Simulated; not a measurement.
# Si2Ba, r2SCAN: a self-consistent calculation at fixed positions

Program: an electronic-structure code (development build), plane waves with its own PAW datasets. The cell is strained, with displaced atoms. It was generated, and needn't be a real material.

## Input

Lengths are in Å, energies in eV and positions fractional. Keys for the starting density, mixing and convergence are left out.

```yaml
crystal:
  lattice:
    - [2.051591, 3.552825, 0.040977]
    - [-2.013201, 3.530661, 0.03255]
    - [0.011099, 0.055909, 5.389185]
  atoms:
    - { symbol: Si, position: [0.333038, 0.310246, 0.425506] }
    - { symbol: Si, position: [0.659388, 0.683009, 0.575225] }
    - { symbol: Ba, position: [0.972848, 0.018186, 0.019989] }
kpoints:
  mp_grid: { grid: [5, 5, 4], shift: [0.0, 0.0, 0.0] }
magnetization:
  spin_polarized: false
scf:
  occupations: { method: cold, width: 0.0561 }
  lower_state_search: "off"
hamiltonian:
  pseudopotentials: { kind: paw }
  xc: r2scan
basis:
  ecutwfc: 500
```

## Result

- Free energy: -7243.7130 eV per cell, -2414.5710 eV per atom (its zero depends on the PAW datasets)
- Energy extrapolated to zero smearing: -7243.7126 eV per cell
- Valence electrons: 18
- k-points at the start of the run: 51
- Spin: not polarised

Electrons near each atom are the smooth valence density's integral over a sphere (radii in Å: Si 1.40, Ba 1.40). The spheres may overlap, only waves up to 11 Å⁻¹ are summed, and the values aren't ionic charges.

| Atom | Electrons |
|---|---|
| Si 1 | 3.34 |
| Si 2 | 3.31 |
| Ba 3 | 7.42 |

Long-wave Fourier components of the smooth valence density, as the integral over the cell of the density times exp(-iG·r), in electrons:

| h k l | d, Å | Re | Im |
|---|---|---|---|
| 0 0 1 | 5.388 | 1.92 | -0.85 |
| 1 0 0 | 3.542 | 2.64 | 0.71 |
| 1 1 0 | 3.541 | 2.51 | 0.17 |
| 0 1 0 | 3.509 | 3.08 | -0.53 |
| 1 1 1 | 2.988 | 5.37 | -0.14 |
| 1 0 1 | 2.979 | 3.39 | 0.15 |
| 0 1 1 | 2.950 | 2.92 | -0.78 |
| 1 0 -1 | 2.941 | 4.95 | 0.99 |
| 1 1 -1 | 2.932 | 3.38 | 0.59 |
| 0 1 -1 | 2.931 | 4.86 | 0.06 |
| 0 0 2 | 2.694 | 3.24 | -0.67 |
| 1 1 2 | 2.166 | 1.21 | -0.29 |
| 1 0 2 | 2.159 | 1.51 | -0.10 |
| 0 1 2 | 2.144 | 1.43 | -0.47 |

This state isn't known to be the ground state.
